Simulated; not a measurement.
# HgC4F6, r2SCAN: a self-consistent calculation at fixed positions

Program: an electronic-structure code (development build), plane waves with its own PAW datasets. The cell matches entry 4322527 of the Crystallography Open Database, at 0.989 times its volume per atom.

## Input

Lengths are in Å, energies in eV and positions fractional. Keys for the starting density, mixing and convergence are left out.

```yaml
crystal:
  lattice:
    - [4.938143, 0.0, 0.0]
    - [-1.685376, 5.458053, 0.0]
    - [-2.107798, -2.328221, 5.543076]
  atoms:
    - { symbol: Hg, position: [0.0, 0.0, 0.0] }
    - { symbol: C, position: [0.211, 0.131, 0.8091] }
    - { symbol: C, position: [0.789, 0.869, 0.1909] }
    - { symbol: F, position: [0.3881, 0.0127, 0.7443] }
    - { symbol: F, position: [0.6119, 0.9873, 0.2557] }
    - { symbol: C, position: [0.192, 0.324, 0.7372] }
    - { symbol: C, position: [0.808, 0.676, 0.2628] }
    - { symbol: F, position: [0.3306, 0.4104, 0.617] }
    - { symbol: F, position: [0.6694, 0.5896, 0.383] }
    - { symbol: F, position: [0.028, 0.4587, 0.7829] }
    - { symbol: F, position: [0.972, 0.5413, 0.2171] }
kpoints:
  mp_grid: { grid: [4, 4, 3], shift: [0.0, 0.5, 0.5] }
magnetization:
  spin_polarized: false
scf:
  occupations: { method: fermi_dirac }
  lower_state_search: "off"
hamiltonian:
  pseudopotentials: { kind: paw }
  xc: r2scan
basis:
  ecutwfc: 500
```

## Result

- Free energy: -19684.9964 eV per cell, -1789.5451 eV per atom (its zero depends on the PAW datasets)
- Energy extrapolated to zero smearing: -19684.9964 eV per cell
- Valence electrons: 78
- k-points at the start of the run: 24
- Spin: not polarised

Electrons near each atom are the smooth valence density's integral over a sphere (radii in Å: Hg 1.40, C 1.06, F 0.96). The spheres may overlap, only waves up to 11 Å⁻¹ are summed, and the values aren't ionic charges.

| Atom | Electrons |
|---|---|
| Hg 1 | 18.94 |
| C 2 | 4.91 |
| C 3 | 4.91 |
| F 4 | 6.85 |
| F 5 | 6.85 |
| C 6 | 5.74 |
| C 7 | 5.74 |
| F 8 | 6.93 |
| F 9 | 6.93 |
| F 10 | 6.89 |
| F 11 | 6.89 |

Long-wave Fourier components of the smooth valence density, as its integral over the cell times exp(-iG·r), in electrons:

| h k l | d, Å | Re | Im |
|---|---|---|---|
| 0 0 1 | 5.543 | 11.6 | 0.00 |
| 0 1 0 | 5.032 | 7.94 | 0.00 |
| 0 1 -1 | 4.753 | 4.54 | 0.00 |
| 1 0 -1 | 4.434 | -4.74 | 0.00 |
| 1 0 0 | 4.242 | 15.7 | 0.00 |
| 1 -1 0 | 4.216 | 15.5 | 0.00 |
| 1 -1 -1 | 3.551 | 7.90 | 0.00 |
| 1 -1 1 | 3.189 | 4.06 | 0.00 |
| 0 1 1 | 3.165 | 33.5 | 0.00 |
| 1 1 -1 | 3.140 | 7.44 | 0.00 |
| 1 0 -2 | 2.998 | 14.6 | 0.00 |
| 0 1 -2 | 2.960 | 12.7 | 0.00 |
| 1 0 1 | 2.824 | 40.3 | 0.00 |
| 0 0 2 | 2.772 | -13.7 | 0.00 |

This state isn't known to be the ground state.
